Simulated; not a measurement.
# GaTl2As2S6, r2SCAN: a self-consistent calculation at fixed positions

Program: an electronic-structure code (development build), plane waves with its own PAW datasets. The cell is a crystal's, with a point defect. It was generated, and needn't be a real material.

## Input

Lengths are in Å, energies in eV and positions fractional. Keys for the starting density, mixing and convergence are left out.

```yaml
crystal:
  lattice:
    - [6.740159, -0.003726, 0.124797]
    - [-3.373306, 5.704766, -0.039831]
    - [0.13384, 0.027948, 7.209555]
  atoms:
    - { symbol: Ga, position: [0.017472, 0.001663, 0.996776] }
    - { symbol: Tl, position: [0.295121, 0.647004, 0.423247] }
    - { symbol: Tl, position: [0.669944, 0.315598, 0.611624] }
    - { symbol: As, position: [0.34859, 0.711535, 0.947629] }
    - { symbol: As, position: [0.660558, 0.349336, 0.072569] }
    - { symbol: S, position: [0.183023, 0.353288, 0.773691] }
    - { symbol: S, position: [0.660819, 0.883297, 0.779452] }
    - { symbol: S, position: [0.129305, 0.785303, 0.807906] }
    - { symbol: S, position: [0.792859, 0.644734, 0.227346] }
    - { symbol: S, position: [0.306745, 0.131568, 0.241582] }
    - { symbol: S, position: [0.863005, 0.16727, 0.229667] }
kpoints:
  mp_grid: { grid: [3, 3, 3], shift: [0.0, 0.5, 0.5] }
magnetization:
  spin_polarized: false
scf:
  occupations: { method: fermi_dirac }
  lower_state_search: "off"
hamiltonian:
  pseudopotentials: { kind: paw }
  xc: r2scan
basis:
  ecutwfc: 500
```

## Result

- Free energy: -41873.9214 eV per cell, -3806.7201 eV per atom (its zero depends on the PAW datasets)
- Energy extrapolated to zero smearing: -41873.8329 eV per cell
- Valence electrons: 105
- k-points at the start of the run: 14
- Spin: not polarised

Electrons near each atom are the smooth valence density's integral over a sphere (radii in Å: Ga 1.40, Tl 1.40, As 1.40, S 1.32). The spheres may overlap, only waves up to 11 Å⁻¹ are summed, and the values aren't ionic charges.

| Atom | Electrons |
|---|---|
| Ga 1 | 11.94 |
| Tl 2 | 11.13 |
| Tl 3 | 11.13 |
| As 4 | 14.40 |
| As 5 | 14.22 |
| S 6 | 5.22 |
| S 7 | 5.37 |
| S 8 | 5.53 |
| S 9 | 5.50 |
| S 10 | 5.22 |
| S 11 | 5.16 |

Long-wave Fourier components of the smooth valence density, as its integral over the cell times exp(-iG·r), in electrons:

| h k l | d, Å | Re | Im |
|---|---|---|---|
| 0 0 1 | 7.206 | 23.7 | 0.28 |
| 1 -1 0 | 5.804 | -11.0 | -1.82 |
| 1 0 0 | 5.797 | -5.89 | -1.75 |
| 0 1 0 | 5.703 | -5.59 | 0.84 |
| 1 0 1 | 4.598 | 9.86 | -0.90 |
| 1 -1 1 | 4.583 | 1.25 | -7.46 |
| 0 1 1 | 4.489 | 4.45 | 5.10 |
| 1 -1 -1 | 4.460 | 15.3 | 0.31 |
| 0 1 -1 | 4.455 | 15.6 | 1.75 |
| 1 0 -1 | 4.440 | 0.82 | 1.28 |
| 0 0 2 | 3.603 | 12.5 | -0.63 |
| 2 -1 0 | 3.368 | 39.2 | 2.29 |
| 1 -2 0 | 3.313 | 37.4 | 6.90 |
| 1 1 0 | 3.309 | 38.4 | -2.17 |

This state isn't known to be the ground state.
